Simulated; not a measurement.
# RhLiZn2, PBE with spin-orbit coupling: a self-consistent calculation at fixed positions

Program: an electronic-structure code (development build), plane waves with its own PAW datasets. The cell is a known structure type with other elements put in, at an estimated volume. It was generated, and needn't be a real material.

## Input

Lengths are in Å, energies in eV and positions fractional. Keys for the starting density, mixing and convergence are left out.

```yaml
crystal:
  lattice:
    - [3.325438, 0.0, 0.0]
    - [-1.662719, 2.879917, 0.0]
    - [-1.662719, 0.959972, 5.248763]
  atoms:
    - { symbol: Rh, position: [0.0, 0.0, 0.0] }
    - { symbol: Li, position: [0.5, 0.5, 0.5] }
    - { symbol: Zn, position: [0.25, 0.75, 0.75] }
    - { symbol: Zn, position: [0.75, 0.25, 0.25] }
kpoints:
  mp_grid: { grid: [6, 6, 4], shift: [0.5, 0.5, 0.0] }
magnetization:
  noncollinear: true
  spin_orbit: true
scf:
  occupations: { method: fermi_dirac, width: 0.0511 }
hamiltonian:
  pseudopotentials: { kind: paw_fr }
  xc: pbe
basis:
  ecutwfc: 420
```

## Result

- Free energy: -13246.5307 eV per cell, -3311.6327 eV per atom (its zero depends on the PAW datasets)
- Energy extrapolated to zero smearing: -13246.5266 eV per cell
- Valence electrons: 44
- k-points at the start of the run: 45
- Spin: spinor wavefunctions, with every site's spin moment under 0.01 μB

Electrons near each atom are the smooth valence density's integral over a sphere (radii in Å: Rh 1.40, Li 1.40, Zn 1.40). The spheres may overlap, only waves up to 11 Å⁻¹ are summed, and the values aren't ionic charges.

| Atom | Electrons |
|---|---|
| Rh 1 | 16.62 |
| Li 2 | 3.30 |
| Zn 3 | 11.77 |
| Zn 4 | 11.77 |

Long-wave Fourier components of the smooth valence density, as its integral over the cell times exp(-iG·r), in electrons:

| h k l | d, Å | Re | Im |
|---|---|---|---|
| 0 0 1 | 5.249 | 12.1 | 0.00 |
| 1 0 0 | 2.833 | 8.42 | 0.00 |
| 1 -1 -1 | 2.833 | 8.42 | 0.00 |
| 0 1 0 | 2.833 | 8.42 | 0.00 |
| 1 0 -1 | 2.705 | -4.30 | 0.00 |
| 1 -1 0 | 2.705 | -4.29 | 0.00 |
| 0 1 1 | 2.705 | -4.30 | 0.00 |
| 0 0 2 | 2.624 | -4.39 | 0.00 |
| 1 0 1 | 2.324 | 24.1 | 0.00 |
| 1 -1 -2 | 2.324 | 24.1 | 0.00 |
| 0 1 -1 | 2.324 | 24.1 | 0.00 |
| 0 1 2 | 2.125 | 5.77 | 0.00 |
| 1 0 -2 | 2.125 | 5.77 | 0.00 |
| 1 -1 1 | 2.125 | 5.76 | 0.00 |

This state isn't known to be the ground state.
